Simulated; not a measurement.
# Sr2F8Cu2, a composed functional: a self-consistent calculation at fixed positions

Program: an electronic-structure code (development build), plane waves with its own PAW datasets. The cell is strained, with displaced atoms. It was generated, and needn't be a real material.

## Input

Lengths are in Å, energies in eV and positions fractional. Keys for the starting density, mixing and convergence are left out.

```yaml
crystal:
  lattice:
    - [-0.021013, 5.607736, 0.01649]
    - [5.634904, -0.021013, 0.001219]
    - [2.805793, 2.777768, -5.349758]
  atoms:
    - { symbol: Sr, position: [0.238898, 0.244462, 0.473504] }
    - { symbol: Sr, position: [0.774248, 0.761834, 0.49048] }
    - { symbol: F, position: [0.801261, 0.291976, 0.751337] }
    - { symbol: F, position: [0.302289, 0.428555, 0.748533] }
    - { symbol: F, position: [0.460408, 0.958903, 0.743418] }
    - { symbol: F, position: [0.974227, 0.800526, 0.760263] }
    - { symbol: F, position: [0.729688, 0.537169, 0.220362] }
    - { symbol: F, position: [0.182514, 0.726448, 0.222296] }
    - { symbol: F, position: [0.045257, 0.179668, 0.272834] }
    - { symbol: F, position: [0.537423, 0.025663, 0.24727] }
    - { symbol: Cu, position: [0.516598, 0.003252, 0.987676] }
    - { symbol: Cu, position: [0.967473, 0.500147, 0.014975] }
kpoints:
  mp_grid: { grid: [4, 4, 4], shift: [0.0, 0.5, 0.5] }
magnetization:
  spin_polarized: false
scf:
  occupations: { method: fermi_dirac, width: 0.0486 }
  lower_state_search: "off"
hamiltonian:
  pseudopotentials: { kind: paw }
  xc:
    exchange: { pbe: { weight: 1.0, kappa: 1.006, mu: 0.1752 } }
    correlation: pbe
basis:
  ecutwfc: 420
```

## Result

- Free energy: -26699.5669 eV per cell, -2224.9639 eV per atom (its zero depends on the PAW datasets)
- Energy extrapolated to zero smearing: -26699.5129 eV per cell
- Valence electrons: 114
- k-points at the start of the run: 32
- Spin: not polarised

Electrons near each atom are the smooth valence density's integral over a sphere (radii in Å: Sr 1.40, F 0.96, Cu 1.40). The spheres may overlap, only waves up to 11 Å⁻¹ are summed, and the values aren't ionic charges.

| Atom | Electrons |
|---|---|
| Sr 1 | 8.15 |
| Sr 2 | 8.11 |
| F 3 | 6.72 |
| F 4 | 6.67 |
| F 5 | 6.70 |
| F 6 | 6.75 |
| F 7 | 6.93 |
| F 8 | 6.71 |
| F 9 | 6.76 |
| F 10 | 6.73 |
| Cu 11 | 19.17 |
| Cu 12 | 20.01 |

Long-wave Fourier components of the smooth valence density, as the integral over the cell of the density times exp(-iG·r), in electrons:

| h k l | d, Å | Re | Im |
|---|---|---|---|
| 0 0 1 | 5.359 | 21.0 | -1.58 |
| 0 1 0 | 4.988 | 3.48 | -0.63 |
| 0 1 1 | 4.987 | -0.91 | 3.62 |
| 1 0 0 | 4.981 | 3.14 | 4.66 |
| 1 0 1 | 4.957 | -1.61 | 1.15 |
| 1 -1 0 | 3.990 | -30.2 | -5.17 |
| 1 1 1 | 3.960 | -31.1 | 0.63 |
| 1 -1 -1 | 3.206 | -38.1 | -3.50 |
| 1 -1 1 | 3.194 | -41.9 | -4.08 |
| 1 1 0 | 3.192 | -39.2 | -1.15 |
| 1 1 2 | 3.178 | -38.6 | -2.38 |
| 1 0 -1 | 3.021 | -1.54 | 8.98 |
| 0 1 -1 | 3.018 | -3.35 | 0.50 |
| 0 1 2 | 3.017 | 2.28 | 8.04 |

This state isn't known to be the ground state.
